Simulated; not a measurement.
# Ni4As8, r2SCAN with spin-orbit coupling: a self-consistent calculation at fixed positions

Program: an electronic-structure code (development build), plane waves with its own PAW datasets. The cell is a known structure type with other elements put in, then strained and with its atoms displaced. It was generated, and needn't be a real material.

## Input

Lengths are in Å, energies in eV and positions fractional. Keys for the starting density, mixing and convergence are left out.

```yaml
crystal:
  lattice:
    - [5.977497, -0.171672, 0.078617]
    - [-0.171672, 5.605491, -0.018824]
    - [0.078617, -0.018824, 5.768374]
  atoms:
    - { symbol: Ni, position: [0.010672, 0.99975, 0.998356] }
    - { symbol: Ni, position: [0.513989, 0.995799, 0.498863] }
    - { symbol: Ni, position: [0.508932, 0.495892, 0.989162] }
    - { symbol: Ni, position: [0.988374, 0.513175, 0.494595] }
    - { symbol: As, position: [0.378937, 0.377832, 0.371707] }
    - { symbol: As, position: [0.119878, 0.620717, 0.87903] }
    - { symbol: As, position: [0.874759, 0.131139, 0.618571] }
    - { symbol: As, position: [0.631373, 0.878683, 0.121051] }
    - { symbol: As, position: [0.613613, 0.613813, 0.623287] }
    - { symbol: As, position: [0.877142, 0.385193, 0.126907] }
    - { symbol: As, position: [0.127675, 0.883283, 0.383687] }
    - { symbol: As, position: [0.377883, 0.110311, 0.884409] }
kpoints:
  mp_grid: { grid: [3, 3, 3], shift: [0.0, 0.0, 0.0] }
magnetization:
  noncollinear: true
  spin_orbit: true
scf:
  occupations: { method: fermi_dirac }
hamiltonian:
  pseudopotentials: { kind: paw_fr }
  xc: r2scan
basis:
  ecutwfc: 500
```

## Result

- Free energy: -62270.0705 eV per cell, -5189.1725 eV per atom (its zero depends on the PAW datasets)
- Energy extrapolated to zero smearing: -62269.9976 eV per cell
- Valence electrons: 192
- k-points at the start of the run: 14
- Spin: spinor wavefunctions, with every site's spin moment under 0.01 μB

Electrons near each atom are the smooth valence density's integral over a sphere (radii in Å: Ni 1.38, As 1.40). The spheres may overlap, only waves up to 11 Å⁻¹ are summed, and the values aren't ionic charges.

| Atom | Electrons |
|---|---|
| Ni 1 | 17.99 |
| Ni 2 | 17.98 |
| Ni 3 | 18.06 |
| Ni 4 | 18.08 |
| As 5 | 14.15 |
| As 6 | 14.20 |
| As 7 | 14.19 |
| As 8 | 14.17 |
| As 9 | 14.26 |
| As 10 | 14.21 |
| As 11 | 14.18 |
| As 12 | 14.19 |

Long-wave Fourier components of the smooth valence density, as the integral over the cell of the density times exp(-iG·r), in electrons:

| h k l | d, Å | Re | Im |
|---|---|---|---|
| 1 0 0 | 5.968 | -0.40 | 2.62 |
| 0 0 1 | 5.767 | 0.08 | -0.22 |
| 0 1 0 | 5.598 | -0.41 | 1.09 |
| 1 -1 0 | 4.209 | -0.95 | -3.63 |
| 1 0 1 | 4.203 | 0.33 | -3.77 |
| 1 0 -1 | 4.093 | -0.20 | -0.86 |
| 0 1 -1 | 4.028 | 1.04 | -0.30 |
| 0 1 1 | 4.006 | -0.27 | -1.13 |
| 1 1 0 | 3.967 | 0.56 | -1.61 |
| 1 -1 1 | 3.437 | 25.6 | -1.79 |
| 1 -1 -1 | 3.364 | 26.1 | -2.34 |
| 1 1 1 | 3.290 | 24.0 | 1.79 |
| 1 1 -1 | 3.248 | 22.0 | -4.14 |
| 2 0 0 | 2.984 | 55.9 | -3.62 |

This state isn't known to be the ground state.
